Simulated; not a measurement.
# RuHf, PBE with spin-orbit coupling: a self-consistent calculation at fixed positions

Program: an electronic-structure code (development build), plane waves with its own PAW datasets. The cell is strained, with displaced atoms. It was generated, and needn't be a real material.

## Input

Lengths are in Å, energies in eV and positions fractional. Keys for the starting density, mixing and convergence are left out.

```yaml
crystal:
  lattice:
    - [3.107925, -0.003794, 0.019462]
    - [-0.003794, 3.179552, -0.013122]
    - [0.019462, -0.013122, 3.034915]
  atoms:
    - { symbol: Ru, position: [0.476343, 0.506976, 0.49018], spin: 2, spin_axis: [0.00641, -0.00432, 0.99997] }
    - { symbol: Hf, position: [0.001733, 0.985349, 0.988576] }
kpoints:
  mp_grid: { grid: [6, 6, 6], shift: [0.5, 0.0, 0.0] }
magnetization:
  noncollinear: true
  spin_orbit: true
scf:
  occupations: { method: fermi_dirac }
hamiltonian:
  pseudopotentials: { kind: paw_fr }
  xc: pbe
basis:
  ecutwfc: 420
```

## Result

- Free energy: -21621.3090 eV per cell, -10810.6545 eV per atom (its zero depends on the PAW datasets)
- Energy extrapolated to zero smearing: -21621.2972 eV per cell
- Valence electrons: 42
- k-points at the start of the run: 216
- Spin: spinor wavefunctions, with every site's spin moment under 0.01 μB

Electrons near each atom are the smooth valence density's integral over a sphere (radii in Å: Ru 1.40, Hf 1.40). The spheres may overlap, only waves up to 11 Å⁻¹ are summed, and the values aren't ionic charges.

| Atom | Electrons |
|---|---|
| Ru 1 | 15.59 |
| Hf 2 | 24.51 |

Long-wave Fourier components of the smooth valence density, as its integral over the cell times exp(-iG·r), in electrons:

| h k l | d, Å | Re | Im |
|---|---|---|---|
| 0 1 0 | 3.179 | 7.81 | 2.12 |
| 1 0 0 | 3.108 | 7.95 | -1.69 |
| 0 0 1 | 3.035 | 7.74 | 0.66 |
| 1 -1 0 | 2.225 | 20.2 | -0.09 |
| 1 1 0 | 2.220 | 20.3 | 1.81 |
| 0 1 -1 | 2.204 | 20.2 | -0.44 |
| 0 1 1 | 2.186 | 19.8 | 2.29 |
| 1 0 1 | 2.185 | 19.8 | 2.20 |
| 1 0 -1 | 2.158 | 19.6 | -0.52 |
| 1 -1 1 | 1.807 | 6.07 | -1.52 |
| 1 1 1 | 1.794 | 5.83 | 0.83 |
| 1 1 -1 | 1.789 | 5.88 | -0.10 |
| 1 -1 -1 | 1.782 | 5.74 | -2.41 |
| 0 2 0 | 1.590 | 12.1 | 1.28 |

This state isn't known to be the ground state.
